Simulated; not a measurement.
# Np2O4, r2SCAN +U: a self-consistent calculation at fixed positions

Program: an electronic-structure code (development build), plane waves with its own PAW datasets. The cell is a known structure type with other elements put in, at an estimated volume. It was generated, and needn't be a real material.

## Input

Lengths are in Å, energies in eV and positions fractional. Keys for the starting density, mixing and convergence are left out.

```yaml
crystal:
  lattice:
    - [2.76594935, 2.76594935, 0.0]
    - [-2.76594935, 2.76594935, 0.0]
    - [0.0, 0.0, 5.5318987]
  atoms:
    - { symbol: Np, position: [0.0, 0.0, 0.0], spin: 3.0 }
    - { symbol: Np, position: [0.5, 0.5, 0.5], spin: 3.0 }
    - { symbol: O, position: [0.5, 0.0, 0.25] }
    - { symbol: O, position: [0.0, 0.5, 0.75] }
    - { symbol: O, position: [0.5, 0.0, 0.75] }
    - { symbol: O, position: [0.0, 0.5, 0.25] }
kpoints:
  mp_grid: { grid: [5, 5, 3], shift: [0.5, 0.5, 0.5] }
magnetization:
  spin_polarized: true
scf:
  occupations: { method: fermi_dirac }
hamiltonian:
  pseudopotentials: { kind: paw }
  xc: r2scan
  hubbard:
    projectors: all-electron-ortho-atomic
    sites: [{ species: Np, l: f, u_eff: 3.8 }]
basis:
  ecutwfc: 500
```

## Result

- Free energy: -31427.6485 eV per cell, -5237.9414 eV per atom (its zero depends on the PAW datasets)
- Energy extrapolated to zero smearing: -31427.6485 eV per cell
- Valence electrons: 54
- k-points at the start of the run: 38 (the crystal's symmetry wasn't imposed)
- Spin: collinear
- Total spin moment of the cell: about 6.0 μB

Electrons near each atom are the smooth valence density's integral over a sphere (radii in Å: Np 1.40, O 0.95). The spheres may overlap, only waves up to 11 Å⁻¹ are summed, and the values aren't ionic charges. The spin moments are the program's own, from other spheres that don't overlap.

| Atom | Electrons | Spin moment, μB |
|---|---|---|
| Np 1 | 11.87 | 2.73 |
| Np 2 | 11.87 | 2.73 |
| O 3 | 5.75 | -0.02 |
| O 4 | 5.75 | -0.02 |
| O 5 | 5.75 | -0.02 |
| O 6 | 5.75 | -0.02 |

Long-wave Fourier components of the smooth valence density, as the integral over the cell of the density times exp(-iG·r), in electrons:

| h k l | d, Å | Re | Im |
|---|---|---|---|
| 0 1 1 | 3.194 | 14.1 | 0.00 |
| 0 1 -1 | 3.194 | 14.1 | 0.00 |
| 1 0 1 | 3.194 | 14.1 | 0.00 |
| 1 0 -1 | 3.194 | 14.1 | 0.00 |
| 0 0 2 | 2.766 | -5.96 | 0.00 |
| 1 1 0 | 2.766 | -5.96 | 0.00 |
| 1 -1 0 | 2.766 | -5.96 | 0.00 |
| 0 2 0 | 1.956 | 17.2 | 0.00 |
| 1 1 2 | 1.956 | 17.2 | 0.00 |
| 1 1 -2 | 1.956 | 17.2 | 0.00 |
| 1 -1 2 | 1.956 | 17.2 | 0.00 |
| 1 -1 -2 | 1.956 | 17.2 | 0.00 |
| 2 0 0 | 1.956 | 17.2 | 0.00 |
| 0 1 3 | 1.668 | 2.96 | 0.00 |

This state isn't known to be the ground state. An open f shell has many self-consistent states, and a run often ends in a higher one.
